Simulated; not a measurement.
# BSe2, PBE: a self-consistent calculation at fixed positions

Program: an electronic-structure code (development build), plane waves with its own PAW datasets. The cell is a known structure type with other elements put in, then strained and with its atoms displaced. It was generated, and needn't be a real material.

## Input

Lengths are in Å, energies in eV and positions fractional. Keys for the starting density, mixing and convergence are left out.

```yaml
crystal:
  lattice:
    - [3.790256, -0.01146, 0.008045]
    - [-1.905053, 3.285677, 0.03217]
    - [0.012612, 0.065518, 5.931949]
  atoms:
    - { symbol: B, position: [0.94102, 0.974368, 0.026828] }
    - { symbol: Se, position: [0.300667, 0.631677, 0.289803] }
    - { symbol: Se, position: [0.633473, 0.336584, 0.717015] }
kpoints:
  mp_grid: { grid: [6, 6, 3], shift: [0.5, 0.5, 0.5] }
magnetization:
  spin_polarized: false
scf:
  occupations: { method: fermi_dirac }
  lower_state_search: "off"
hamiltonian:
  pseudopotentials: { kind: paw }
  xc: pbe
basis:
  ecutwfc: 420
```

## Result

- Free energy: -11089.8882 eV per cell, -3696.6294 eV per atom (its zero depends on the PAW datasets)
- Energy extrapolated to zero smearing: -11089.8490 eV per cell
- Valence electrons: 35
- k-points at the start of the run: 54
- Spin: not polarised

Electrons near each atom are the smooth valence density's integral over a sphere (radii in Å: B 1.15, Se 1.40). The spheres may overlap, only waves up to 11 Å⁻¹ are summed, and the values aren't ionic charges.

| Atom | Electrons |
|---|---|
| B 1 | 1.92 |
| Se 2 | 14.59 |
| Se 3 | 14.53 |

Long-wave Fourier components of the smooth valence density, as its integral over the cell times exp(-iG·r), in electrons:

| h k l | d, Å | Re | Im |
|---|---|---|---|
| 0 0 1 | 5.931 | -4.13 | -0.24 |
| 1 -1 0 | 3.290 | -7.54 | -0.66 |
| 0 1 0 | 3.279 | -12.3 | -1.13 |
| 1 0 0 | 3.273 | -9.91 | -1.87 |
| 0 0 2 | 2.965 | -18.2 | 0.44 |
| 0 1 1 | 2.897 | 20.2 | 1.50 |
| 1 -1 -1 | 2.886 | -15.9 | -1.78 |
| 1 0 1 | 2.884 | -14.0 | -2.61 |
| 1 -1 1 | 2.868 | 21.5 | 1.81 |
| 1 0 -1 | 2.848 | 20.3 | 5.03 |
| 0 1 -1 | 2.843 | -12.3 | -1.28 |
| 0 1 2 | 2.224 | 3.62 | 0.07 |
| 1 0 2 | 2.214 | 14.5 | 2.33 |
| 1 -1 -2 | 2.211 | 13.1 | 2.19 |

This state isn't known to be the ground state.
